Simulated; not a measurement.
# Ti2Ta2Te8, r2SCAN +U: a self-consistent calculation at fixed positions

Program: an electronic-structure code (development build), plane waves with its own PAW datasets. The cell is a known structure type with other elements put in, at an estimated volume. It was generated, and needn't be a real material.

## Input

Lengths are in Å, energies in eV and positions fractional. Keys for the starting density, mixing and convergence are left out.

```yaml
crystal:
  lattice:
    - [6.747667, 0.0, 0.0]
    - [0.0, 7.197503, 0.0]
    - [-0.788268, 0.0, 6.950473]
  atoms:
    - { symbol: Ti, position: [0.5, 0.73345, 0.25] }
    - { symbol: Ti, position: [0.5, 0.26655, 0.75] }
    - { symbol: Ta, position: [0.0, 0.1945, 0.25] }
    - { symbol: Ta, position: [0.0, 0.8055, 0.75] }
    - { symbol: Te, position: [0.2491, 0.4171, 0.3987] }
    - { symbol: Te, position: [0.7509, 0.4171, 0.1013] }
    - { symbol: Te, position: [0.7509, 0.5829, 0.6013] }
    - { symbol: Te, position: [0.2491, 0.5829, 0.8987] }
    - { symbol: Te, position: [0.2316, 0.0617, 0.0041] }
    - { symbol: Te, position: [0.7684, 0.0617, 0.4959] }
    - { symbol: Te, position: [0.7684, 0.9383, 0.9959] }
    - { symbol: Te, position: [0.2316, 0.9383, 0.5041] }
kpoints:
  mp_grid: { grid: [3, 3, 3], shift: [0.5, 0.5, 0.0] }
magnetization:
  spin_polarized: false
scf:
  occupations: { method: fermi_dirac }
  lower_state_search: "off"
hamiltonian:
  pseudopotentials: { kind: paw }
  xc: r2scan
  hubbard:
    projectors: all-electron-ortho-atomic
    sites: [{ species: Ta, l: d, u_eff: 4.89 }]
basis:
  ecutwfc: 500
```

## Result

- Free energy: -80845.4290 eV per cell, -6737.1191 eV per atom (its zero depends on the PAW datasets)
- Energy extrapolated to zero smearing: -80845.2513 eV per cell
- Valence electrons: 178
- k-points at the start of the run: 10
- Spin: not polarised

Electrons near each atom are the smooth valence density's integral over a sphere (radii in Å: Ti 1.40, Ta 1.40, Te 1.40). The spheres may overlap, only waves up to 11 Å⁻¹ are summed, and the values aren't ionic charges.

| Atom | Electrons |
|---|---|
| Ti 1 | 10.42 |
| Ti 2 | 10.42 |
| Ta 3 | 11.46 |
| Ta 4 | 11.46 |
| Te 5 | 14.29 |
| Te 6 | 14.29 |
| Te 7 | 14.29 |
| Te 8 | 14.29 |
| Te 9 | 14.26 |
| Te 10 | 14.26 |
| Te 11 | 14.26 |
| Te 12 | 14.26 |

Eigenvalues of the Hubbard occupation matrices (for one spin):

- Ta 3 5d: 0.17 0.39 0.44 0.48 0.50
- Ta 4 5d: 0.17 0.39 0.44 0.48 0.50

Long-wave Fourier components of the smooth valence density, as its integral over the cell times exp(-iG·r), in electrons:

| h k l | d, Å | Re | Im |
|---|---|---|---|
| 0 1 0 | 7.197 | 8.78 | 0.00 |
| 1 0 0 | 6.705 | 7.86 | 0.00 |
| 0 1 1 | 5.000 | -15.2 | 0.00 |
| 0 1 -1 | 5.000 | 15.2 | 0.00 |
| 1 1 0 | 4.906 | 13.8 | 0.00 |
| 1 -1 0 | 4.906 | 13.8 | 0.00 |
| 1 1 -1 | 4.173 | 35.4 | 0.00 |
| 1 -1 -1 | 4.173 | -35.4 | 0.00 |
| 1 1 1 | 3.861 | -31.6 | 0.00 |
| 1 -1 1 | 3.861 | 31.6 | 0.00 |
| 0 2 0 | 3.599 | 24.7 | 0.00 |
| 0 0 2 | 3.475 | 23.4 | 0.00 |
| 2 0 0 | 3.352 | -51.0 | 0.00 |
| 1 0 -2 | 3.238 | -30.7 | 0.00 |

This state isn't known to be the ground state.
